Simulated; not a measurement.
# Ta2O5, LDA: a self-consistent calculation at fixed positions

Program: an electronic-structure code (development build), plane waves with its own PAW datasets. The cell is strained, with displaced atoms. It was generated, and needn't be a real material.

## Input

Lengths are in Å, energies in eV and positions fractional. Keys for the starting density, mixing and convergence are left out.

```yaml
crystal:
  lattice:
    - [2.72825195, 2.33979928, -0.0870892]
    - [2.69671001, -2.30472598, 0.07352445]
    - [1.91254912, 0.20233003, -5.82420405]
  atoms:
    - { symbol: Ta, position: [0.22442756, 0.24166634, 0.73224201] }
    - { symbol: Ta, position: [0.80535574, 0.78726727, 0.25896736] }
    - { symbol: O, position: [0.34354777, 0.03356549, 0.06639706] }
    - { symbol: O, position: [0.96596886, 0.63965829, 0.93803505] }
    - { symbol: O, position: [0.78224407, 0.41982892, 0.67855674] }
    - { symbol: O, position: [0.59014946, 0.22828704, 0.32132456] }
    - { symbol: O, position: [0.20102226, 0.81239281, 0.49028734] }
kpoints:
  mp_grid: { grid: [5, 5, 3], shift: [0.0, 0.0, 0.0] }
magnetization:
  spin_polarized: false
scf:
  occupations: { method: tetrahedron }
  lower_state_search: "off"
hamiltonian:
  pseudopotentials: { kind: paw }
  xc: lda
basis:
  ecutwfc: 420
```

## Result

- Free energy: -22142.8880 eV per cell, -3163.2697 eV per atom (its zero depends on the PAW datasets)
- Valence electrons: 56
- k-points at the start of the run: 38
- Spin: not polarised

Electrons near each atom are the smooth valence density's integral over a sphere (radii in Å: Ta 1.40, O 0.95). The spheres may overlap, only waves up to 11 Å⁻¹ are summed, and the values aren't ionic charges.

| Atom | Electrons |
|---|---|
| Ta 1 | 11.83 |
| Ta 2 | 11.90 |
| O 3 | 5.65 |
| O 4 | 5.72 |
| O 5 | 5.91 |
| O 6 | 5.93 |
| O 7 | 5.68 |

Long-wave Fourier components of the smooth valence density, as its integral over the cell times exp(-iG·r), in electrons:

| h k l | d, Å | Re | Im |
|---|---|---|---|
| 0 0 1 | 5.809 | -1.77 | -0.55 |
| 0 1 0 | 3.460 | 2.01 | -0.14 |
| 1 0 0 | 3.431 | 4.10 | -0.65 |
| 1 0 1 | 3.360 | 11.1 | 5.08 |
| 0 1 1 | 3.209 | 10.8 | -7.12 |
| 0 0 2 | 2.905 | -7.16 | -0.30 |
| 0 1 -1 | 2.782 | -7.39 | 9.23 |
| 1 1 1 | 2.688 | -1.28 | -1.40 |
| 1 0 -1 | 2.667 | -5.82 | -6.15 |
| 1 1 0 | 2.575 | -8.70 | 0.96 |
| 1 0 2 | 2.569 | -1.58 | -8.02 |
| 0 1 2 | 2.425 | -0.71 | 7.55 |
| 1 1 2 | 2.323 | -2.88 | -0.65 |
| 1 -1 0 | 2.318 | -1.41 | -14.4 |

This state isn't known to be the ground state.
